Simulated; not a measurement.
# Si3O6, r2SCAN: a self-consistent calculation at fixed positions

Program: an electronic-structure code (development build), plane waves with its own PAW datasets. The cell matches entry 9005026 of the Crystallography Open Database, at 1.038 times its volume per atom.

## Input

Lengths are in Å, energies in eV and positions fractional. Keys for the starting density, mixing and convergence are left out.

```yaml
crystal:
  lattice:
    - [5.058456, 0.0, 0.0]
    - [-2.529228, 4.380756, 0.0]
    - [0.0, 0.0, 5.524942]
  atoms:
    - { symbol: Si, position: [0.5, 0.0, 0.0] }
    - { symbol: Si, position: [0.5, 0.5, 0.33333] }
    - { symbol: Si, position: [0.0, 0.5, 0.66667] }
    - { symbol: O, position: [0.4157, 0.20785, 0.16667] }
    - { symbol: O, position: [0.20785, 0.4157, 0.5] }
    - { symbol: O, position: [0.79215, 0.20785, 0.83334] }
    - { symbol: O, position: [0.5843, 0.79215, 0.16667] }
    - { symbol: O, position: [0.79215, 0.5843, 0.5] }
    - { symbol: O, position: [0.20785, 0.79215, 0.83334] }
kpoints:
  mp_grid: { grid: [4, 4, 3], shift: [0.0, 0.0, 0.0] }
magnetization:
  spin_polarized: false
scf:
  occupations: { method: fermi_dirac }
  lower_state_search: "off"
hamiltonian:
  pseudopotentials: { kind: paw }
  xc: r2scan
basis:
  ecutwfc: 500
```

## Result

- Free energy: -5340.1964 eV per cell, -593.3552 eV per atom (its zero depends on the PAW datasets)
- Energy extrapolated to zero smearing: -5340.1964 eV per cell
- Valence electrons: 48
- k-points at the start of the run: 8
- Spin: not polarised

Electrons near each atom are the smooth valence density's integral over a sphere (radii in Å: Si 1.40, O 0.95). The spheres may overlap, only waves up to 11 Å⁻¹ are summed, and the values aren't ionic charges.

| Atom | Electrons |
|---|---|
| Si 1 | 7.47 |
| Si 2 | 7.47 |
| Si 3 | 7.47 |
| O 4 | 6.03 |
| O 5 | 6.03 |
| O 6 | 6.03 |
| O 7 | 6.03 |
| O 8 | 6.03 |
| O 9 | 6.03 |

Long-wave Fourier components of the smooth valence density, as its integral over the cell times exp(-iG·r), in electrons:

| h k l | d, Å | Re | Im |
|---|---|---|---|
| 1 0 0 | 4.381 | -5.41 | 0.00 |
| 1 -1 0 | 4.381 | -5.41 | 0.00 |
| 0 1 0 | 4.381 | -5.41 | 0.00 |
| 1 0 1 | 3.433 | -6.72 | 11.7 |
| 1 0 -1 | 3.433 | -6.72 | -11.7 |
| 1 -1 1 | 3.433 | -6.72 | -11.7 |
| 1 -1 -1 | 3.433 | -6.72 | 11.7 |
| 0 1 1 | 3.433 | 13.4 | 0.00 |
| 0 1 -1 | 3.433 | 13.4 | 0.00 |
| 2 -1 0 | 2.529 | -3.74 | 0.00 |
| 1 1 0 | 2.529 | -3.74 | 0.00 |
| 1 -2 0 | 2.529 | -3.74 | 0.00 |
| 1 0 2 | 2.337 | 3.95 | 6.83 |
| 1 0 -2 | 2.337 | 3.95 | -6.83 |

This state isn't known to be the ground state.
